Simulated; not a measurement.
# B2Ag3Yb, PBE: a self-consistent calculation at fixed positions

Program: an electronic-structure code (development build), plane waves with its own PAW datasets. The cell is a known structure type with other elements put in, then strained and with its atoms displaced. It was generated, and needn't be a real material.

## Input

Lengths are in Å, energies in eV and positions fractional. Keys for the starting density, mixing and convergence are left out.

```yaml
crystal:
  lattice:
    - [5.822609, -0.086389, -0.120035]
    - [-2.98612, 5.051785, 0.131409]
    - [-0.067422, 0.046303, 3.202944]
  atoms:
    - { symbol: B, position: [0.335235, 0.672159, 0.990729] }
    - { symbol: B, position: [0.665242, 0.343903, 0.026263] }
    - { symbol: Ag, position: [0.489477, 0.980318, 0.517365] }
    - { symbol: Ag, position: [0.507963, 0.50441, 0.474626] }
    - { symbol: Ag, position: [0.998959, 0.496635, 0.486484] }
    - { symbol: Yb, position: [0.986689, 0.973144, 0.964854] }
kpoints:
  mp_grid: { grid: [4, 4, 6], shift: [0.0, 0.0, 0.5] }
magnetization:
  spin_polarized: false
scf:
  occupations: { method: fermi_dirac }
  lower_state_search: "off"
hamiltonian:
  pseudopotentials: { kind: paw }
  xc: pbe
basis:
  ecutwfc: 420
```

## Result

- Free energy: -36875.3931 eV per cell, -6145.8989 eV per atom (its zero depends on the PAW datasets)
- Energy extrapolated to zero smearing: -36875.3153 eV per cell
- Valence electrons: 87
- k-points at the start of the run: 48
- Spin: not polarised

Electrons near each atom are the smooth valence density's integral over a sphere (radii in Å: B 1.15, Ag 1.40, Yb 1.40). The spheres may overlap, only waves up to 11 Å⁻¹ are summed, and the values aren't ionic charges.

| Atom | Electrons |
|---|---|
| B 1 | 2.70 |
| B 2 | 2.63 |
| Ag 3 | 18.36 |
| Ag 4 | 18.35 |
| Ag 5 | 18.35 |
| Yb 6 | 22.04 |

Long-wave Fourier components of the smooth valence density, as its integral over the cell times exp(-iG·r), in electrons:

| h k l | d, Å | Re | Im |
|---|---|---|---|
| 1 -1 0 | 5.094 | 2.02 | -1.05 |
| 0 1 0 | 5.005 | 1.50 | 5.67 |
| 1 0 0 | 4.968 | 1.91 | 1.56 |
| 0 0 1 | 3.200 | -19.6 | 1.79 |
| 1 -2 0 | 2.931 | 5.97 | -2.08 |
| 2 -1 0 | 2.909 | 6.29 | 1.20 |
| 1 1 0 | 2.859 | 5.83 | 0.27 |
| 1 -1 -1 | 2.773 | 26.0 | -3.22 |
| 0 1 1 | 2.731 | 24.5 | 8.66 |
| 1 0 -1 | 2.716 | 25.2 | -1.66 |
| 1 0 1 | 2.664 | 25.1 | 4.32 |
| 0 1 -1 | 2.663 | 25.9 | -6.33 |
| 1 -1 1 | 2.651 | 25.2 | -0.59 |
| 2 -2 0 | 2.547 | 46.3 | -4.70 |

This state isn't known to be the ground state.
